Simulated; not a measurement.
# Dy2Pd4Bi4, RPBE: a self-consistent calculation at fixed positions

Program: an electronic-structure code (development build), plane waves with its own PAW datasets. The cell is a known structure type with other elements put in, then strained and with its atoms displaced. It was generated, and needn't be a real material.

## Input

Lengths are in Å, energies in eV and positions fractional. Keys for the starting density, mixing and convergence are left out.

```yaml
crystal:
  lattice:
    - [4.772724, 0.002588, 0.001675]
    - [0.002588, 4.783859, 0.000139]
    - [0.003759, 0.000311, 10.755322]
  atoms:
    - { symbol: Dy, position: [0.267671, 0.259986, 0.737978] }
    - { symbol: Dy, position: [0.767355, 0.748291, 0.264821] }
    - { symbol: Pd, position: [0.240106, 0.249631, 0.111648] }
    - { symbol: Pd, position: [0.776409, 0.738119, 0.86401] }
    - { symbol: Pd, position: [0.722899, 0.243512, 0.505959] }
    - { symbol: Pd, position: [0.275909, 0.741253, 0.497546] }
    - { symbol: Bi, position: [0.216278, 0.254116, 0.37361] }
    - { symbol: Bi, position: [0.748957, 0.74327, 0.62324] }
    - { symbol: Bi, position: [0.767069, 0.23739, 0.020855] }
    - { symbol: Bi, position: [0.218712, 0.723121, 0.988943] }
kpoints:
  mp_grid: { grid: [4, 4, 2], shift: [0.5, 0.5, 0.5] }
magnetization:
  spin_polarized: false
scf:
  occupations: { method: fermi_dirac, width: 0.0576 }
  lower_state_search: "off"
hamiltonian:
  pseudopotentials: { kind: paw }
  xc: rpbe
basis:
  ecutwfc: 420
```

## Result

- Free energy: -98800.5107 eV per cell, -9880.0511 eV per atom (its zero depends on the PAW datasets)
- Energy extrapolated to zero smearing: -98800.1445 eV per cell
- Valence electrons: 172
- k-points at the start of the run: 16
- Spin: not polarised

Electrons near each atom are the smooth valence density's integral over a sphere (radii in Å: Dy 1.40, Pd 1.40, Bi 1.40). The spheres may overlap, only waves up to 11 Å⁻¹ are summed, and the values aren't ionic charges.

| Atom | Electrons |
|---|---|
| Dy 1 | 17.76 |
| Dy 2 | 17.78 |
| Pd 3 | 17.55 |
| Pd 4 | 17.45 |
| Pd 5 | 17.34 |
| Pd 6 | 17.34 |
| Bi 7 | 12.96 |
| Bi 8 | 13.03 |
| Bi 9 | 13.02 |
| Bi 10 | 13.02 |

Long-wave Fourier components of the smooth valence density, as its integral over the cell times exp(-iG·r), in electrons:

| h k l | d, Å | Re | Im |
|---|---|---|---|
| 0 0 1 | 10.755 | -5.19 | 1.24 |
| 0 0 2 | 5.378 | 22.0 | -1.45 |
| 0 1 0 | 4.784 | -4.28 | -0.14 |
| 1 0 0 | 4.773 | 4.14 | 0.23 |
| 0 1 1 | 4.371 | -6.83 | -4.03 |
| 0 1 -1 | 4.371 | 5.17 | -0.06 |
| 1 0 1 | 4.364 | 5.67 | -6.06 |
| 1 0 -1 | 4.361 | 11.9 | 1.77 |
| 0 0 3 | 3.585 | -5.96 | -4.71 |
| 0 1 2 | 3.574 | -17.1 | -4.66 |
| 0 1 -2 | 3.574 | 17.4 | -2.23 |
| 1 0 2 | 3.571 | -8.93 | 0.29 |
| 1 0 -2 | 3.568 | 5.32 | -7.69 |
| 1 1 0 | 3.381 | -27.7 | 6.24 |

This state isn't known to be the ground state.
